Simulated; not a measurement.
# OLi2, r2SCAN: a self-consistent calculation at fixed positions

Program: an electronic-structure code (development build), plane waves with its own PAW datasets. The cell matches entry 4311895 of the Crystallography Open Database, at 0.990 times its volume per atom.

## Input

Lengths are in Å, energies in eV and positions fractional. Keys for the starting density, mixing and convergence are left out.

```yaml
crystal:
  lattice:
    - [0.0, 2.30559863, 2.30559863]
    - [2.30559863, 0.0, 2.30559863]
    - [2.30559863, 2.30559863, 0.0]
  atoms:
    - { symbol: O, position: [0.0, 0.0, 0.0] }
    - { symbol: Li, position: [0.25, 0.25, 0.25] }
    - { symbol: Li, position: [0.75, 0.75, 0.75] }
kpoints:
  mp_grid: { grid: [7, 7, 7], shift: [0.0, 0.0, 0.0] }
magnetization:
  spin_polarized: false
scf:
  occupations: { method: tetrahedron }
  lower_state_search: "off"
hamiltonian:
  pseudopotentials: { kind: paw }
  xc: r2scan
basis:
  ecutwfc: 500
```

## Result

- Free energy: -982.1931 eV per cell, -327.3977 eV per atom (its zero depends on the PAW datasets)
- Valence electrons: 12
- k-points at the start of the run: 20
- Spin: not polarised

Electrons near each atom are the smooth valence density's integral over a sphere (radii in Å: O 0.95, Li 1.40). The spheres may overlap, only waves up to 11 Å⁻¹ are summed, and the values aren't ionic charges.

| Atom | Electrons |
|---|---|
| O 1 | 5.75 |
| Li 2 | 3.73 |
| Li 3 | 3.73 |

Long-wave Fourier components of the smooth valence density, as its integral over the cell times exp(-iG·r), in electrons:

| h k l | d, Å | Re | Im |
|---|---|---|---|
| 0 1 0 | 2.662 | 4.26 | 0.00 |
| 1 0 0 | 2.662 | 4.26 | 0.00 |
| 1 1 1 | 2.662 | 4.26 | 0.00 |
| 0 0 1 | 2.662 | 4.26 | 0.00 |
| 1 1 0 | 2.306 | 0.36 | 0.00 |
| 0 1 1 | 2.306 | 0.36 | 0.00 |
| 1 0 1 | 2.306 | 0.36 | 0.00 |
| 1 2 1 | 1.630 | 4.72 | 0.00 |
| 1 -1 0 | 1.630 | 4.72 | 0.00 |
| 2 1 1 | 1.630 | 4.72 | 0.00 |
| 0 1 -1 | 1.630 | 4.72 | 0.00 |
| 1 0 -1 | 1.630 | 4.72 | 0.00 |
| 1 1 2 | 1.630 | 4.72 | 0.00 |
| 0 2 1 | 1.390 | 1.43 | 0.00 |

This state isn't known to be the ground state.
